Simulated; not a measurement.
# PdZr2, r2SCAN: a self-consistent calculation at fixed positions

Program: an electronic-structure code (development build), plane waves with its own PAW datasets. The cell is a known structure type with other elements put in, at an estimated volume. It was generated, and needn't be a real material.

## Input

Lengths are in Å, energies in eV and positions fractional. Keys for the starting density, mixing and convergence are left out.

```yaml
crystal:
  lattice:
    - [0.0, 3.186796, 0.0]
    - [3.186796, 0.0, 0.0]
    - [1.593398, 1.593398, -5.421278]
  atoms:
    - { symbol: Pd, position: [0.0, 0.0, 0.0] }
    - { symbol: Zr, position: [0.33, 0.33, 0.34] }
    - { symbol: Zr, position: [0.67, 0.67, 0.66] }
kpoints:
  mp_grid: { grid: [6, 6, 4], shift: [0.5, 0.5, 0.5] }
magnetization:
  spin_polarized: false
scf:
  occupations: { method: fermi_dirac }
  lower_state_search: "off"
hamiltonian:
  pseudopotentials: { kind: paw }
  xc: r2scan
basis:
  ecutwfc: 500
```

## Result

- Free energy: -15376.6729 eV per cell, -5125.5576 eV per atom (its zero depends on the PAW datasets)
- Energy extrapolated to zero smearing: -15376.6370 eV per cell
- Valence electrons: 42
- k-points at the start of the run: 42
- Spin: not polarised

Electrons near each atom are the smooth valence density's integral over a sphere (radii in Å: Pd 1.40, Zr 1.40). The spheres may overlap, only waves up to 11 Å⁻¹ are summed, and the values aren't ionic charges.

| Atom | Electrons |
|---|---|
| Pd 1 | 17.42 |
| Zr 2 | 10.28 |
| Zr 3 | 10.28 |

Long-wave Fourier components of the smooth valence density, as its integral over the cell times exp(-iG·r), in electrons:

| h k l | d, Å | Re | Im |
|---|---|---|---|
| 0 0 1 | 5.421 | 5.47 | 0.00 |
| 0 1 0 | 3.058 | 6.06 | 0.00 |
| 0 1 1 | 3.058 | 6.06 | 0.00 |
| 1 0 0 | 3.058 | 6.06 | 0.00 |
| 1 0 1 | 3.058 | 6.06 | 0.00 |
| 0 0 2 | 2.711 | 6.34 | 0.00 |
| 0 1 2 | 2.390 | 18.0 | 0.00 |
| 0 1 -1 | 2.390 | 18.0 | 0.00 |
| 1 0 2 | 2.390 | 18.0 | 0.00 |
| 1 0 -1 | 2.390 | 18.0 | 0.00 |
| 1 1 1 | 2.253 | 16.5 | 0.00 |
| 1 -1 0 | 2.253 | 16.5 | 0.00 |
| 1 1 0 | 2.081 | 4.24 | 0.00 |
| 1 1 2 | 2.081 | 4.24 | 0.00 |

This state isn't known to be the ground state.
